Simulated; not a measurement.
# Sb12Ti8Cu4, a composed functional: a self-consistent calculation at fixed positions

Program: an electronic-structure code (development build), plane waves with its own PAW datasets. The cell is a slab in vacuum. It was generated, and needn't be a real material.

## Input

Lengths are in Å, energies in eV and positions fractional. Keys for the starting density, mixing and convergence are left out.

```yaml
crystal:
  lattice:
    - [8.551667, 0.0, 0.0]
    - [0.005718, -4.021553, 0.0]
    - [0.0, 0.0, 31.34304849]
  atoms:
    - { symbol: Sb, position: [0.372466, 0.526657, 0.27940946] }
    - { symbol: Sb, position: [0.432228, 0.467931, 0.40719059] }
    - { symbol: Sb, position: [0.406915, 0.421021, 0.53535394] }
    - { symbol: Sb, position: [0.398819, 0.419019, 0.67567847] }
    - { symbol: Sb, position: [0.627256, 0.049668, 0.34620637] }
    - { symbol: Sb, position: [0.634218, 0.997686, 0.47143479] }
    - { symbol: Sb, position: [0.654269, 0.895482, 0.59747373] }
    - { symbol: Sb, position: [0.654251, 0.842025, 0.72880749] }
    - { symbol: Ti, position: [0.74285, 0.522738, 0.28937712] }
    - { symbol: Ti, position: [0.734675, 0.492299, 0.40031142] }
    - { symbol: Ti, position: [0.772656, 0.424577, 0.53549045] }
    - { symbol: Ti, position: [0.768593, 0.414041, 0.65544197] }
    - { symbol: Ti, position: [0.238186, 0.986905, 0.34381065] }
    - { symbol: Ti, position: [0.309288, 0.923941, 0.47409073] }
    - { symbol: Ti, position: [0.312041, 0.881816, 0.594404] }
    - { symbol: Ti, position: [0.294206, 0.927938, 0.72818894] }
    - { symbol: Sb, position: [0.066399, 0.487432, 0.35194313] }
    - { symbol: Sb, position: [0.012897, 0.46996, 0.47683625] }
    - { symbol: Sb, position: [0.00908, 0.431166, 0.59061249] }
    - { symbol: Sb, position: [0.01597, 0.434793, 0.71719234] }
    - { symbol: Cu, position: [0.984319, 0.003652, 0.27119251] }
    - { symbol: Cu, position: [0.002, 0.940011, 0.41785444] }
    - { symbol: Cu, position: [0.023848, 0.888235, 0.53866768] }
    - { symbol: Cu, position: [0.087721, 0.923249, 0.6696832] }
kpoints:
  mp_grid: { grid: [2, 5, 1], shift: [0.5, 0.5, 0.0] }
magnetization:
  spin_polarized: false
scf:
  occupations: { method: fermi_dirac }
  lower_state_search: "off"
hamiltonian:
  pseudopotentials: { kind: paw }
  xc: { exchange: r2scan, correlation: pbesol }
efield:
  axis: 3
  dipole_correction: true
  amplitude: 0.009
basis:
  ecutwfc: 500
```

## Result

- Free energy: -124703.0095 eV per cell, -5195.9587 eV per atom (its zero depends on the PAW datasets)
- Energy extrapolated to zero smearing: -124702.6649 eV per cell
- Valence electrons: 352
- k-points at the start of the run: 5
- Spin: not polarised

Electrons near each atom are the smooth valence density's integral over a sphere (radii in Å: Sb 1.40, Ti 1.40, Cu 1.40). The spheres may overlap, only waves up to 11 Å⁻¹ are summed, and the values aren't ionic charges.

| Atom | Electrons |
|---|---|
| Sb 1 | 12.95 |
| Sb 2 | 13.18 |
| Sb 3 | 13.21 |
| Sb 4 | 13.11 |
| Sb 5 | 13.22 |
| Sb 6 | 13.13 |
| Sb 7 | 13.21 |
| Sb 8 | 12.95 |
| Ti 9 | 10.41 |
| Ti 10 | 10.74 |
| Ti 11 | 10.72 |
| Ti 12 | 10.55 |
| Ti 13 | 10.83 |
| Ti 14 | 10.56 |
| Ti 15 | 10.51 |
| Ti 16 | 10.64 |
| Sb 17 | 13.29 |
| Sb 18 | 13.19 |
| Sb 19 | 13.24 |
| Sb 20 | 13.14 |
| Cu 21 | 18.07 |
| Cu 22 | 18.34 |
| Cu 23 | 18.60 |
| Cu 24 | 18.48 |

Long-wave Fourier components of the smooth valence density, as its integral over the cell times exp(-iG·r), in electrons:

| h k l | d, Å | Re | Im |
|---|---|---|---|
| 0 0 1 | 31.343 | -220 | 4.28 |
| 0 0 2 | 15.671 | -4.02 | -1.36 |
| 0 0 3 | 10.448 | 67.2 | -4.06 |
| 1 0 0 | 8.552 | 35.6 | -6.17 |
| 1 0 1 | 8.250 | -15.5 | -0.33 |
| 1 0 -1 | 8.250 | -29.2 | 3.37 |
| 0 0 4 | 7.836 | 14.9 | 2.57 |
| 1 0 2 | 7.507 | -4.79 | 0.65 |
| 1 0 -2 | 7.507 | 5.59 | 12.4 |
| 1 0 3 | 6.617 | 0.72 | 2.39 |
| 1 0 -3 | 6.617 | 7.07 | -16.7 |
| 0 0 5 | 6.269 | -49.1 | 7.76 |
| 1 0 4 | 5.777 | 12.7 | -1.34 |
| 1 0 -4 | 5.777 | -0.48 | -3.52 |

This state isn't known to be the ground state.
